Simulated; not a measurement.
# Cu2O4Rb2, r2SCAN: a self-consistent calculation at fixed positions

Program: an electronic-structure code (development build), plane waves with its own PAW datasets. The cell matches entry 1527506 of the Crystallography Open Database, at 0.993 times its volume per atom.

## Input

Lengths are in Å, energies in eV and positions fractional. Keys for the starting density, mixing and convergence are left out.

```yaml
crystal:
  lattice:
    - [4.769487, 0.0, 0.0]
    - [2.384744, -5.996782, 0.0]
    - [0.0, 0.0, -5.418057]
  atoms:
    - { symbol: Cu, position: [0.0, 0.0, 0.75] }
    - { symbol: Cu, position: [0.0, 0.0, 0.25] }
    - { symbol: O, position: [0.104, 0.792, 0.0] }
    - { symbol: O, position: [0.896, 0.208, 0.5] }
    - { symbol: O, position: [0.896, 0.208, 0.0] }
    - { symbol: O, position: [0.104, 0.792, 0.5] }
    - { symbol: Rb, position: [0.308, 0.384, 0.75] }
    - { symbol: Rb, position: [0.692, 0.616, 0.25] }
kpoints:
  mp_grid: { grid: [4, 3, 4], shift: [0.5, 0.0, 0.5] }
magnetization:
  spin_polarized: true
  magnetic_field: 186.09
scf:
  occupations: { method: fermi_dirac }
hamiltonian:
  pseudopotentials: { kind: paw }
  xc: r2scan
basis:
  ecutwfc: 500
```

## Result

- Free energy: -22091.4561 eV per cell, -2761.4320 eV per atom (its zero depends on the PAW datasets)
- Energy extrapolated to zero smearing: -22091.4553 eV per cell
- Valence electrons: 80
- k-points at the start of the run: 12
- Spin: collinear, with every site's spin moment under 0.01 μB

Electrons near each atom are the smooth valence density's integral over a sphere (radii in Å: Cu 1.40, O 0.95, Rb 1.40). The spheres may overlap, only waves up to 11 Å⁻¹ are summed, and the values aren't ionic charges.

| Atom | Electrons |
|---|---|
| Cu 1 | 19.80 |
| Cu 2 | 19.80 |
| O 3 | 5.64 |
| O 4 | 5.64 |
| O 5 | 5.64 |
| O 6 | 5.64 |
| Rb 7 | 7.51 |
| Rb 8 | 7.51 |

Long-wave Fourier components of the smooth valence density, as its integral over the cell times exp(-iG·r), in electrons:

| h k l | d, Å | Re | Im |
|---|---|---|---|
| 0 1 0 | 5.997 | 30.2 | 0.00 |
| 1 1 0 | 4.432 | 45.6 | 0.00 |
| 1 0 0 | 4.432 | 45.6 | 0.00 |
| 0 1 1 | 4.020 | 7.54 | 0.00 |
| 0 1 -1 | 4.020 | -7.54 | 0.00 |
| 1 0 1 | 3.430 | 9.17 | 0.00 |
| 1 0 -1 | 3.430 | -9.17 | 0.00 |
| 1 1 1 | 3.430 | -9.17 | 0.00 |
| 1 1 -1 | 3.430 | 9.17 | 0.00 |
| 1 2 0 | 3.064 | 29.6 | 0.00 |
| 1 -1 0 | 3.064 | 29.6 | 0.00 |
| 0 2 0 | 2.998 | 13.9 | 0.00 |
| 0 0 2 | 2.709 | -17.8 | 0.00 |
| 1 2 1 | 2.667 | 3.28 | 0.00 |

This state isn't known to be the ground state.
